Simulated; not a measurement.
# Si2Pd2Th, HSE06: a self-consistent calculation at fixed positions

Program: an electronic-structure code (development build), plane waves with its own PAW datasets. The cell is a known structure type with other elements put in, at an estimated volume. It was generated, and needn't be a real material.

## Input

Lengths are in Å, energies in eV and positions fractional. Keys for the starting density, mixing and convergence are left out.

```yaml
crystal:
  lattice:
    - [0.0, 4.219414, 0.0]
    - [4.219414, 0.0, 0.0]
    - [2.109707, 2.109707, -5.082454]
  atoms:
    - { symbol: Si, position: [0.375, 0.375, 0.25] }
    - { symbol: Si, position: [0.625, 0.625, 0.75] }
    - { symbol: Pd, position: [0.75, 0.25, 0.5] }
    - { symbol: Pd, position: [0.25, 0.75, 0.5] }
    - { symbol: Th, position: [0.0, 0.0, 0.0] }
kpoints:
  mp_grid: { grid: [3, 3, 2], shift: [0, 0, 0] }
magnetization:
  spin_polarized: false
scf:
  occupations: { method: fermi_dirac }
hamiltonian:
  pseudopotentials: { kind: paw }
  xc: hse06
basis:
  ecutwfc: 420
```

## Result

The hybrid ran on the mesh above. Its free energy and density were then corrected to a 5×5×4 mesh, by adding the change that a PBE run showed between the two meshes.

- Free energy: -28464.4889 eV per cell, -5692.8978 eV per atom (its zero depends on the PAW datasets)
- Valence electrons: 56
- k-points at the start of the run: 8
- Spin: not polarised

Electrons near each atom are the smooth valence density's integral over a sphere (radii in Å: Si 1.40, Pd 1.40, Th 1.40). The spheres may overlap, only waves up to 11 Å⁻¹ are summed, and the values aren't ionic charges.

| Atom | Electrons |
|---|---|
| Si 1 | 3.61 |
| Si 2 | 3.61 |
| Pd 3 | 17.61 |
| Pd 4 | 17.61 |
| Th 5 | 8.41 |

Long-wave Fourier components of the smooth valence density, as its integral over the cell times exp(-iG·r), in electrons:

| h k l | d, Å | Re | Im |
|---|---|---|---|
| 0 0 1 | 5.082 | -22.9 | 0.00 |
| 0 1 0 | 3.897 | 3.11 | 0.00 |
| 0 1 1 | 3.897 | 3.11 | 0.00 |
| 1 0 0 | 3.897 | 3.11 | 0.00 |
| 1 0 1 | 3.897 | 3.11 | 0.00 |
| 1 1 1 | 2.984 | -17.6 | 0.00 |
| 1 -1 0 | 2.984 | -17.6 | 0.00 |
| 0 1 2 | 2.642 | 3.67 | 0.00 |
| 0 1 -1 | 2.642 | 3.68 | 0.00 |
| 1 0 2 | 2.642 | 3.67 | 0.00 |
| 1 0 -1 | 2.642 | 3.68 | 0.00 |
| 1 1 0 | 2.573 | 22.9 | 0.00 |
| 1 1 2 | 2.573 | 22.9 | 0.00 |
| 1 -1 1 | 2.573 | 22.9 | 0.00 |

This state isn't known to be the ground state.
